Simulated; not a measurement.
# OPa, r2SCAN0: a self-consistent calculation at fixed positions

Program: an electronic-structure code (development build), plane waves with its own PAW datasets. The cell matches entry 2311026 of the Crystallography Open Database, at 0.949 times its volume per atom.

## Input

Lengths are in Å, energies in eV and positions fractional. Keys for the starting density, mixing and convergence are left out.

```yaml
crystal:
  lattice:
    - [0.0, 2.437165, 2.437165]
    - [2.437165, 0.0, 2.437165]
    - [2.437165, 2.437165, 0.0]
  atoms:
    - { symbol: O, position: [0.0, 0.0, 0.0] }
    - { symbol: Pa, position: [0.5, 0.5, 0.5] }
kpoints:
  mp_grid: { grid: [4, 4, 4], shift: [0, 0, 0] }
magnetization:
  spin_polarized: false
scf:
  occupations: { method: fermi_dirac, width: 0.0159 }
hamiltonian:
  pseudopotentials: { kind: paw }
  xc: r2scan0
basis:
  ecutwfc: 500
```

## Result

The hybrid ran on the mesh above. Its free energy and density were then corrected to a 6×6×6 mesh, by adding the change that an r2SCAN run showed between the two meshes.

- Free energy: -14223.2729 eV per cell, -7111.6364 eV per atom (its zero depends on the PAW datasets)
- Valence electrons: 19
- k-points at the start of the run: 8
- Spin: not polarised

Electrons near each atom are the smooth valence density's integral over a sphere (radii in Å: O 0.95, Pa 1.40). The spheres may overlap, only waves up to 11 Å⁻¹ are summed, and the values aren't ionic charges.

| Atom | Electrons |
|---|---|
| O 1 | 5.80 |
| Pa 2 | 9.86 |

Long-wave Fourier components of the smooth valence density, as its integral over the cell times exp(-iG·r), in electrons:

| h k l | d, Å | Re | Im |
|---|---|---|---|
| 0 0 1 | 2.814 | 0.15 | 0.00 |
| 0 1 0 | 2.814 | 0.15 | 0.00 |
| 1 0 0 | 2.814 | 0.15 | 0.00 |
| 1 1 1 | 2.814 | 0.15 | 0.00 |
| 0 1 1 | 2.437 | 6.64 | 0.00 |
| 1 0 1 | 2.437 | 6.64 | 0.00 |
| 1 1 0 | 2.437 | 6.64 | 0.00 |
| 0 1 -1 | 1.723 | 3.19 | 0.00 |
| 1 0 -1 | 1.723 | 3.19 | 0.00 |
| 1 1 2 | 1.723 | 3.19 | 0.00 |
| 1 2 1 | 1.723 | 3.19 | 0.00 |
| 1 -1 0 | 1.723 | 3.19 | 0.00 |
| 2 1 1 | 1.723 | 3.19 | 0.00 |
| 0 1 2 | 1.470 | 1.60 | 0.00 |

A later search on this cell and these settings reached a lower state, so the state above isn't the ground state.
